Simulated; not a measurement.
# TiB2, PBE: a self-consistent calculation at fixed positions

Program: an electronic-structure code (development build), plane waves with its own PAW datasets. The cell matches entry 2002799 of the Crystallography Open Database, at 1.048 times its volume per atom.

## Input

Lengths are in Å, energies in eV and positions fractional. Keys for the starting density, mixing and convergence are left out.

```yaml
crystal:
  lattice:
    - [1.538467, 2.664698, 0.0]
    - [-1.538467, 2.664698, 0.0]
    - [0.0, 0.0, 3.279272]
  atoms:
    - { symbol: Ti, position: [0.0, 0.0, 0.0] }
    - { symbol: B, position: [0.3333, 0.3334, 0.5] }
    - { symbol: B, position: [0.6666, 0.6667, 0.5] }
kpoints:
  mp_grid: { grid: [7, 7, 6], shift: [0.0, 0.0, 0.5] }
magnetization:
  spin_polarized: false
scf:
  occupations: { method: fermi_dirac }
  lower_state_search: "off"
hamiltonian:
  pseudopotentials: { kind: paw }
  xc: pbe
basis:
  ecutwfc: 420
```

## Result

- Free energy: -2814.6625 eV per cell, -938.2208 eV per atom (its zero depends on the PAW datasets)
- Energy extrapolated to zero smearing: -2814.6580 eV per cell
- Valence electrons: 18
- k-points at the start of the run: 48
- Spin: not polarised

Electrons near each atom are the smooth valence density's integral over a sphere (radii in Å: Ti 1.40, B 1.15). The spheres may overlap, only waves up to 11 Å⁻¹ are summed, and the values aren't ionic charges.

| Atom | Electrons |
|---|---|
| Ti 1 | 11.29 |
| B 2 | 3.32 |
| B 3 | 3.32 |

Long-wave Fourier components of the smooth valence density, as its integral over the cell times exp(-iG·r), in electrons:

| h k l | d, Å | Re | Im |
|---|---|---|---|
| 0 0 1 | 3.279 | 4.66 | 0.00 |
| 0 1 0 | 2.665 | 5.39 | 0.00 |
| 1 0 0 | 2.665 | 5.39 | 0.00 |
| 1 1 0 | 2.665 | 5.39 | 0.00 |
| 0 1 1 | 2.068 | 5.59 | 0.00 |
| 0 1 -1 | 2.068 | 5.59 | 0.00 |
| 1 0 1 | 2.068 | 5.59 | 0.00 |
| 1 0 -1 | 2.068 | 5.59 | 0.00 |
| 1 1 1 | 2.068 | 5.59 | 0.00 |
| 1 1 -1 | 2.068 | 5.59 | 0.00 |
| 0 0 2 | 1.640 | 3.93 | 0.00 |
| 1 -1 0 | 1.538 | 3.25 | 0.00 |
| 1 2 0 | 1.538 | 3.25 | 0.00 |
| 2 1 0 | 1.538 | 3.25 | 0.00 |

This state isn't known to be the ground state.
